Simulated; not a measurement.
# Zr2Cd, PBE: a self-consistent calculation at fixed positions

Program: an electronic-structure code (development build), plane waves with its own PAW datasets. The cell is a known structure type with other elements put in, then strained and with its atoms displaced. It was generated, and needn't be a real material.

## Input

Lengths are in Å, energies in eV and positions fractional. Keys for the starting density, mixing and convergence are left out.

```yaml
crystal:
  lattice:
    - [0.048864, 2.847283, 0.012302]
    - [2.913818, 0.048864, -0.007397]
    - [1.498666, 1.419262, -6.839359]
  atoms:
    - { symbol: Zr, position: [0.421889, 0.276196, 0.342572] }
    - { symbol: Zr, position: [0.615663, 0.612375, 0.678226] }
    - { symbol: Cd, position: [0.999366, 0.977087, 0.01972] }
kpoints:
  mp_grid: { grid: [6, 6, 3], shift: [0.0, 0.0, 0.5] }
magnetization:
  spin_polarized: false
scf:
  occupations: { method: methfessel_paxton, width: 0.2064 }
  lower_state_search: "off"
hamiltonian:
  pseudopotentials: { kind: paw }
  xc: pbe
basis:
  ecutwfc: 420
```

## Result

- Free energy: -16621.6108 eV per cell, -5540.5369 eV per atom (its zero depends on the PAW datasets)
- Energy extrapolated to zero smearing: -16621.6111 eV per cell
- Valence electrons: 44
- k-points at the start of the run: 56
- Spin: not polarised

Electrons near each atom are the smooth valence density's integral over a sphere (radii in Å: Zr 1.40, Cd 1.40). The spheres may overlap, only waves up to 11 Å⁻¹ are summed, and the values aren't ionic charges.

| Atom | Electrons |
|---|---|
| Zr 1 | 10.38 |
| Zr 2 | 10.35 |
| Cd 3 | 19.07 |

Long-wave Fourier components of the smooth valence density, as its integral over the cell times exp(-iG·r), in electrons:

| h k l | d, Å | Re | Im |
|---|---|---|---|
| 0 0 1 | 6.842 | 7.99 | -1.60 |
| 0 0 2 | 3.421 | 7.24 | -2.68 |
| 0 1 1 | 2.852 | 7.51 | -1.35 |
| 0 1 0 | 2.846 | 7.70 | -0.03 |
| 1 0 0 | 2.791 | 3.96 | 1.10 |
| 1 0 1 | 2.782 | 11.7 | -1.34 |
| 0 1 2 | 2.461 | 20.3 | 0.78 |
| 0 1 -1 | 2.449 | 19.2 | 6.65 |
| 1 0 -1 | 2.424 | 19.2 | 1.03 |
| 1 0 2 | 2.405 | 18.6 | -4.67 |
| 0 0 3 | 2.280 | 17.8 | -5.43 |
| 1 1 1 | 2.071 | 15.7 | 1.26 |
| 1 -1 0 | 2.002 | 14.2 | -3.87 |
| 0 1 3 | 2.000 | 6.01 | -2.52 |

This state isn't known to be the ground state.
